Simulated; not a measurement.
# SrMoP2O8, PBE: a self-consistent calculation at fixed positions

Program: an electronic-structure code (development build), plane waves with its own PAW datasets. The cell is a known structure type with other elements put in, at an estimated volume. It was generated, and needn't be a real material.

## Input

Lengths are in Å, energies in eV and positions fractional. Keys for the starting density, mixing and convergence are left out.

```yaml
crystal:
  lattice:
    - [4.1118, 2.641898, 0.0]
    - [4.1118, -2.641898, 0.0]
    - [0.652039, 0.0, -7.800792]
  atoms:
    - { symbol: Sr, position: [0.0, 0.0, 0.0] }
    - { symbol: Mo, position: [0.0, 0.0, 0.5] }
    - { symbol: P, position: [0.6294, 0.6294, 0.7101] }
    - { symbol: P, position: [0.3706, 0.3706, 0.2899] }
    - { symbol: O, position: [0.2852, 0.7632, 0.6877] }
    - { symbol: O, position: [0.2368, 0.7148, 0.3123] }
    - { symbol: O, position: [0.7148, 0.2368, 0.3123] }
    - { symbol: O, position: [0.7632, 0.2852, 0.6877] }
    - { symbol: O, position: [0.7652, 0.7652, 0.5608] }
    - { symbol: O, position: [0.2348, 0.2348, 0.4392] }
    - { symbol: O, position: [0.6862, 0.6862, 0.8878] }
    - { symbol: O, position: [0.3138, 0.3138, 0.1122] }
kpoints:
  mp_grid: { grid: [4, 4, 3], shift: [0.5, 0.5, 0.5] }
magnetization:
  spin_polarized: false
scf:
  occupations: { method: cold, width: 0.207 }
  lower_state_search: "off"
hamiltonian:
  pseudopotentials: { kind: paw }
  xc: pbe
basis:
  ecutwfc: 420
```

## Result

- Free energy: -14558.6135 eV per cell, -1213.2178 eV per atom (its zero depends on the PAW datasets)
- Energy extrapolated to zero smearing: -14558.5834 eV per cell
- Valence electrons: 82
- k-points at the start of the run: 16
- Spin: not polarised

Electrons near each atom are the smooth valence density's integral over a sphere (radii in Å: Sr 1.40, Mo 1.40, P 1.39, O 0.95). The spheres may overlap, only waves up to 11 Å⁻¹ are summed, and the values aren't ionic charges.

| Atom | Electrons |
|---|---|
| Sr 1 | 7.87 |
| Mo 2 | 13.10 |
| P 3 | 9.80 |
| P 4 | 9.80 |
| O 5 | 5.92 |
| O 6 | 5.92 |
| O 7 | 5.92 |
| O 8 | 5.92 |
| O 9 | 5.94 |
| O 10 | 5.94 |
| O 11 | 5.88 |
| O 12 | 5.88 |

Long-wave Fourier components of the smooth valence density, as its integral over the cell times exp(-iG·r), in electrons:

| h k l | d, Å | Re | Im |
|---|---|---|---|
| 0 0 1 | 7.801 | -16.7 | 0.00 |
| 0 1 0 | 4.441 | 8.18 | 0.00 |
| 1 0 0 | 4.441 | 8.18 | 0.00 |
| 1 1 0 | 4.098 | 17.9 | 0.00 |
| 0 1 1 | 3.936 | -19.7 | 0.00 |
| 1 0 1 | 3.936 | -19.7 | 0.00 |
| 0 0 2 | 3.900 | 5.59 | 0.00 |
| 0 1 -1 | 3.787 | 7.24 | 0.00 |
| 1 0 -1 | 3.787 | 7.24 | 0.00 |
| 1 1 1 | 3.759 | 7.06 | 0.00 |
| 1 1 -1 | 3.509 | -19.8 | 0.00 |
| 0 1 2 | 2.998 | 13.9 | 0.00 |
| 1 0 2 | 2.998 | 13.9 | 0.00 |
| 1 1 2 | 2.950 | -4.89 | 0.00 |

This state isn't known to be the ground state.
